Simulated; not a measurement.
# Ba2C2B6, a composed functional: a self-consistent calculation at fixed positions

Program: an electronic-structure code (development build), plane waves with its own PAW datasets. The cell is a known structure type with other elements put in, at an estimated volume. It was generated, and needn't be a real material.

## Input

Lengths are in Å, energies in eV and positions fractional. Keys for the starting density, mixing and convergence are left out.

```yaml
crystal:
  lattice:
    - [5.493478, 0.0, 0.0]
    - [-2.746739, 4.757494, 0.0]
    - [0.0, -3.171659, 5.910414]
  atoms:
    - { symbol: Ba, position: [0.0, 0.0, 0.0] }
    - { symbol: Ba, position: [0.5, 0.0, 0.5] }
    - { symbol: C, position: [0.25, 0.5, 0.75] }
    - { symbol: C, position: [0.75, 0.5, 0.25] }
    - { symbol: B, position: [0.5181, 0.5, 0.75] }
    - { symbol: B, position: [0.25, 0.7681, 0.75] }
    - { symbol: B, position: [0.9819, 0.2319, 0.75] }
    - { symbol: B, position: [0.4819, 0.5, 0.25] }
    - { symbol: B, position: [0.75, 0.2319, 0.25] }
    - { symbol: B, position: [0.0181, 0.7681, 0.25] }
kpoints:
  mp_grid: { grid: [4, 4, 3], shift: [0.0, 0.0, 0.5] }
magnetization:
  spin_polarized: false
scf:
  occupations: { method: gaussian, width: 0.1104 }
  lower_state_search: "off"
hamiltonian:
  pseudopotentials: { kind: paw }
  xc: { exchange: pbe, correlation: lyp }
basis:
  ecutwfc: 420
```

## Result

- Free energy: -13308.5564 eV per cell, -1330.8556 eV per atom (its zero depends on the PAW datasets)
- Energy extrapolated to zero smearing: -13308.5278 eV per cell
- Valence electrons: 46
- k-points at the start of the run: 17
- Spin: not polarised

Electrons near each atom are the smooth valence density's integral over a sphere (radii in Å: Ba 1.40, C 1.06, B 1.15). The spheres may overlap, only waves up to 11 Å⁻¹ are summed, and the values aren't ionic charges.

| Atom | Electrons |
|---|---|
| Ba 1 | 7.70 |
| Ba 2 | 7.70 |
| C 3 | 4.50 |
| C 4 | 4.50 |
| B 5 | 2.99 |
| B 6 | 2.99 |
| B 7 | 2.99 |
| B 8 | 2.99 |
| B 9 | 2.99 |
| B 10 | 2.99 |

Long-wave Fourier components of the smooth valence density, as its integral over the cell times exp(-iG·r), in electrons:

| h k l | d, Å | Re | Im |
|---|---|---|---|
| 1 0 -1 | 4.192 | 2.08 | 0.00 |
| 1 -1 1 | 4.192 | 2.08 | 0.00 |
| 0 1 0 | 4.192 | 2.07 | 0.00 |
| 1 0 1 | 3.243 | 15.1 | 0.00 |
| 1 -1 -1 | 3.243 | 15.1 | 0.00 |
| 0 1 -2 | 3.243 | 15.2 | 0.00 |
| 0 0 2 | 2.955 | -6.33 | 0.00 |
| 1 1 -1 | 2.747 | 7.44 | 0.00 |
| 1 -2 1 | 2.747 | 7.44 | 0.00 |
| 2 -1 0 | 2.747 | 7.43 | 0.00 |
| 1 1 0 | 2.491 | 4.63 | 0.00 |
| 1 1 -2 | 2.491 | -4.63 | 0.00 |
| 1 -2 0 | 2.491 | -4.63 | 0.00 |
| 1 -2 2 | 2.491 | 4.63 | 0.00 |

This state isn't known to be the ground state.
